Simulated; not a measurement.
# BeBiK6, a composed functional: a self-consistent calculation at fixed positions

Program: an electronic-structure code (development build), plane waves with its own PAW datasets. The cell is a crystal's, with a point defect. It was generated, and needn't be a real material.

## Input

Lengths are in Å, energies in eV and positions fractional. Keys for the starting density, mixing and convergence are left out.

```yaml
crystal:
  lattice:
    - [3.12169, 5.252568, -0.027022]
    - [-3.045327, 5.20848, 0.045111]
    - [-0.127652, 0.018482, 10.8336]
  atoms:
    - { symbol: Be, position: [0.303949, 0.326521, 0.22513] }
    - { symbol: Bi, position: [0.718774, 0.620023, 0.763697] }
    - { symbol: K, position: [0.053371, 0.927805, 0.258039] }
    - { symbol: K, position: [0.964142, 0.976135, 0.810004] }
    - { symbol: K, position: [0.37715, 0.362947, 0.594505] }
    - { symbol: K, position: [0.646791, 0.732108, 0.057459] }
    - { symbol: K, position: [0.38394, 0.264243, 0.936269] }
    - { symbol: K, position: [0.652352, 0.692716, 0.411676] }
kpoints:
  mp_grid: { grid: [4, 4, 2], shift: [0.5, 0.5, 0.0] }
magnetization:
  spin_polarized: false
scf:
  occupations: { method: fermi_dirac, width: 0.0576 }
  lower_state_search: "off"
hamiltonian:
  pseudopotentials: { kind: paw }
  xc: { exchange: { slater: 0.75, rpbe: 0.25 }, correlation: pbe }
basis:
  ecutwfc: 420
```

## Result

- Free energy: -21132.8563 eV per cell, -2641.6070 eV per atom (its zero depends on the PAW datasets)
- Energy extrapolated to zero smearing: -21132.8224 eV per cell
- Valence electrons: 71
- k-points at the start of the run: 16
- Spin: not polarised

Electrons near each atom are the smooth valence density's integral over a sphere (radii in Å: Be 1.31, Bi 1.40, K 1.40). The spheres may overlap, only waves up to 11 Å⁻¹ are summed, and the values aren't ionic charges.

| Atom | Electrons |
|---|---|
| Be 1 | 1.16 |
| Bi 2 | 12.89 |
| K 3 | 7.83 |
| K 4 | 7.86 |
| K 5 | 7.81 |
| K 6 | 7.86 |
| K 7 | 7.84 |
| K 8 | 7.81 |

Long-wave Fourier components of the smooth valence density, as its integral over the cell times exp(-iG·r), in electrons:

| h k l | d, Å | Re | Im |
|---|---|---|---|
| 0 0 1 | 10.831 | 5.73 | 12.5 |
| 0 0 2 | 5.416 | -9.69 | 7.43 |
| 1 0 0 | 5.345 | -7.96 | 11.7 |
| 0 1 0 | 5.278 | -4.69 | 12.5 |
| 1 1 0 | 5.230 | -7.54 | -3.88 |
| 1 0 -1 | 4.829 | 7.58 | 4.89 |
| 0 1 1 | 4.786 | 10.0 | -9.14 |
| 1 0 1 | 4.759 | -6.09 | -1.70 |
| 1 1 1 | 4.717 | -4.73 | -4.21 |
| 0 1 -1 | 4.704 | 1.45 | 8.51 |
| 1 1 -1 | 4.703 | -2.01 | 4.10 |
| 1 0 -2 | 3.840 | -11.9 | -10.9 |
| 0 1 2 | 3.822 | -8.91 | -2.90 |
| 1 0 2 | 3.770 | -21.4 | -2.00 |

This state isn't known to be the ground state.
